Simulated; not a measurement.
# F6BaZn, PBE: a self-consistent calculation at fixed positions

Program: an electronic-structure code (development build), plane waves with its own PAW datasets. The cell is a known structure type with other elements put in, then strained and with its atoms displaced. It was generated, and needn't be a real material.

## Input

Lengths are in Å, energies in eV and positions fractional. Keys for the starting density, mixing and convergence are left out.

```yaml
crystal:
  lattice:
    - [4.745536, -0.004426, -0.00651]
    - [-0.568751, 4.827423, -0.039399]
    - [-0.570169, -0.690794, 4.766766]
  atoms:
    - { symbol: F, position: [0.228549, 0.280752, 0.849611] }
    - { symbol: F, position: [0.888432, 0.275939, 0.291409] }
    - { symbol: F, position: [0.258387, 0.867255, 0.25822] }
    - { symbol: F, position: [0.771998, 0.722053, 0.145717] }
    - { symbol: F, position: [0.740336, 0.137145, 0.71362] }
    - { symbol: F, position: [0.203201, 0.739107, 0.761557] }
    - { symbol: Ba, position: [0.55255, 0.569469, 0.501667] }
    - { symbol: Zn, position: [0.936447, 0.03273, 0.935066] }
kpoints:
  mp_grid: { grid: [4, 4, 4], shift: [0.0, 0.5, 0.0] }
magnetization:
  spin_polarized: false
scf:
  occupations: { method: fermi_dirac }
  lower_state_search: "off"
hamiltonian:
  pseudopotentials: { kind: paw }
  xc: pbe
basis:
  ecutwfc: 420
```

## Result

- Free energy: -14116.1875 eV per cell, -1764.5234 eV per atom (its zero depends on the PAW datasets)
- Energy extrapolated to zero smearing: -14116.0180 eV per cell
- Valence electrons: 64
- k-points at the start of the run: 32
- Spin: not polarised

Electrons near each atom are the smooth valence density's integral over a sphere (radii in Å: F 0.96, Ba 1.40, Zn 1.40). The spheres may overlap, only waves up to 11 Å⁻¹ are summed, and the values aren't ionic charges.

| Atom | Electrons |
|---|---|
| F 1 | 6.61 |
| F 2 | 6.63 |
| F 3 | 6.54 |
| F 4 | 6.65 |
| F 5 | 6.91 |
| F 6 | 6.59 |
| Ba 7 | 7.47 |
| Zn 8 | 13.30 |

Long-wave Fourier components of the smooth valence density, as its integral over the cell times exp(-iG·r), in electrons:

| h k l | d, Å | Re | Im |
|---|---|---|---|
| 0 1 0 | 4.771 | 8.74 | 0.54 |
| 0 0 1 | 4.760 | 7.60 | 4.13 |
| 1 0 0 | 4.668 | 11.1 | 3.82 |
| 0 1 -1 | 3.659 | 2.90 | -4.49 |
| 1 -1 0 | 3.590 | 3.56 | 8.07 |
| 1 0 -1 | 3.588 | 6.20 | -1.06 |
| 0 1 1 | 3.140 | 15.8 | 3.02 |
| 1 1 0 | 3.130 | 15.8 | -3.77 |
| 1 0 1 | 3.126 | 16.0 | 0.15 |
| 1 1 -1 | 2.881 | 11.9 | -1.02 |
| 1 -1 1 | 2.879 | 4.32 | 3.85 |
| 1 -1 -1 | 2.854 | 17.2 | 0.88 |
| 1 1 1 | 2.412 | -14.9 | 8.29 |
| 0 2 0 | 2.386 | -11.0 | -3.50 |

This state isn't known to be the ground state.
